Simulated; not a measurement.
# Si4Ag4Gd2, PBE: a self-consistent calculation at fixed positions

Program: an electronic-structure code (development build), plane waves with its own PAW datasets. The cell is disordered. It was generated, and needn't be a real material.

## Input

Lengths are in Å, energies in eV and positions fractional. Keys for the starting density, mixing and convergence are left out.

```yaml
crystal:
  lattice:
    - [5.970727, -0.011976, 0.70835]
    - [-0.138907, 5.251989, 0.366435]
    - [-0.027509, 0.386167, 5.932734]
  atoms:
    - { symbol: Si, position: [0.013814, 0.972988, 0.785813] }
    - { symbol: Si, position: [0.647245, 0.891764, 0.89537] }
    - { symbol: Si, position: [0.393872, 0.65816, 0.476609] }
    - { symbol: Si, position: [0.350784, 0.132616, 0.837602] }
    - { symbol: Ag, position: [0.734364, 0.921579, 0.36154] }
    - { symbol: Ag, position: [0.07723, 0.635137, 0.255972] }
    - { symbol: Ag, position: [0.167828, 0.543065, 0.837442] }
    - { symbol: Ag, position: [0.197765, 0.07054, 0.393007] }
    - { symbol: Gd, position: [0.754001, 0.363285, 0.615322] }
    - { symbol: Gd, position: [0.56006, 0.403652, 0.127718] }
kpoints:
  mp_grid: { grid: [3, 4, 3], shift: [0.5, 0.5, 0.0] }
magnetization:
  spin_polarized: false
scf:
  occupations: { method: fermi_dirac }
  lower_state_search: "off"
hamiltonian:
  pseudopotentials: { kind: paw }
  xc: pbe
basis:
  ecutwfc: 420
```

## Result

- Free energy: -51553.5161 eV per cell, -5155.3516 eV per atom (its zero depends on the PAW datasets)
- Energy extrapolated to zero smearing: -51552.7304 eV per cell
- Valence electrons: 128
- k-points at the start of the run: 18
- Spin: not polarised

Electrons near each atom are the smooth valence density's integral over a sphere (radii in Å: Si 1.40, Ag 1.40, Gd 1.40). The spheres may overlap, only waves up to 11 Å⁻¹ are summed, and the values aren't ionic charges.

| Atom | Electrons |
|---|---|
| Si 1 | 3.71 |
| Si 2 | 3.61 |
| Si 3 | 3.59 |
| Si 4 | 3.68 |
| Ag 5 | 18.23 |
| Ag 6 | 18.28 |
| Ag 7 | 18.37 |
| Ag 8 | 18.22 |
| Gd 9 | 16.10 |
| Gd 10 | 16.07 |

Long-wave Fourier components of the smooth valence density, as its integral over the cell times exp(-iG·r), in electrons:

| h k l | d, Å | Re | Im |
|---|---|---|---|
| 1 0 0 | 5.970 | 10.4 | -2.93 |
| 0 0 1 | 5.851 | -15.1 | -20.1 |
| 0 1 0 | 5.215 | -13.9 | 0.36 |
| 1 0 1 | 4.446 | -6.15 | -9.54 |
| 0 1 1 | 4.190 | -13.0 | -11.7 |
| 1 -1 0 | 3.999 | -8.86 | -9.05 |
| 1 0 -1 | 3.955 | -9.41 | -10.2 |
| 1 1 0 | 3.860 | 4.83 | 20.3 |
| 0 1 -1 | 3.652 | -33.4 | 17.3 |
| 1 1 1 | 3.522 | 11.9 | 22.4 |
| 1 -1 -1 | 3.345 | 7.00 | 16.7 |
| 1 -1 1 | 3.260 | -14.1 | -11.6 |
| 1 1 -1 | 2.988 | -4.89 | 12.5 |
| 2 0 0 | 2.985 | -23.6 | -37.2 |

This state isn't known to be the ground state.
